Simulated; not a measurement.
# Ta2Se4, PBE: a self-consistent calculation at fixed positions

Program: an electronic-structure code (development build), plane waves with its own PAW datasets. The cell is a known structure type with other elements put in, at an estimated volume. It was generated, and needn't be a real material.

## Input

Lengths are in Å, energies in eV and positions fractional. Keys for the starting density, mixing and convergence are left out.

```yaml
crystal:
  lattice:
    - [3.357418, 0.0, 0.0]
    - [-1.678709, 2.907612, 0.0]
    - [0.0, 0.0, 13.061463]
  atoms:
    - { symbol: Ta, position: [0.33333, 0.66667, 0.25] }
    - { symbol: Ta, position: [0.66666, 0.33333, 0.75] }
    - { symbol: Se, position: [0.33333, 0.66667, 0.629] }
    - { symbol: Se, position: [0.66666, 0.33333, 0.129] }
    - { symbol: Se, position: [0.33333, 0.66667, 0.871] }
    - { symbol: Se, position: [0.66667, 0.33334, 0.371] }
kpoints:
  mp_grid: { grid: [6, 6, 2], shift: [0.0, 0.0, 0.5] }
magnetization:
  spin_polarized: false
scf:
  occupations: { method: fermi_dirac }
  lower_state_search: "off"
hamiltonian:
  pseudopotentials: { kind: paw }
  xc: pbe
basis:
  ecutwfc: 420
```

## Result

- Free energy: -41745.0009 eV per cell, -6957.5001 eV per atom (its zero depends on the PAW datasets)
- Energy extrapolated to zero smearing: -41744.9327 eV per cell
- Valence electrons: 90
- k-points at the start of the run: 7
- Spin: not polarised

Electrons near each atom are the smooth valence density's integral over a sphere (radii in Å: Ta 1.40, Se 1.40). The spheres may overlap, only waves up to 11 Å⁻¹ are summed, and the values aren't ionic charges.

| Atom | Electrons |
|---|---|
| Ta 1 | 11.57 |
| Ta 2 | 11.57 |
| Se 3 | 15.32 |
| Se 4 | 15.32 |
| Se 5 | 15.32 |
| Se 6 | 15.32 |

Long-wave Fourier components of the smooth valence density, as its integral over the cell times exp(-iG·r), in electrons:

| h k l | d, Å | Re | Im |
|---|---|---|---|
| 0 0 2 | 6.531 | -24.9 | 0.00 |
| 0 0 4 | 3.265 | -31.2 | 0.00 |
| 0 1 0 | 2.908 | -27.8 | 0.00 |
| 1 0 0 | 2.908 | -27.8 | 0.00 |
| 1 -1 0 | 2.908 | -27.8 | 0.00 |
| 0 1 1 | 2.838 | -15.8 | 0.00 |
| 0 1 -1 | 2.838 | 15.8 | 0.00 |
| 1 0 1 | 2.838 | 15.8 | 0.00 |
| 1 0 -1 | 2.838 | -15.8 | 0.00 |
| 1 -1 1 | 2.838 | -15.8 | 0.00 |
| 1 -1 -1 | 2.838 | 15.8 | 0.00 |
| 0 1 2 | 2.656 | 6.63 | 0.00 |
| 0 1 -2 | 2.656 | 6.63 | 0.00 |
| 1 0 2 | 2.656 | 6.63 | 0.00 |

This state isn't known to be the ground state.
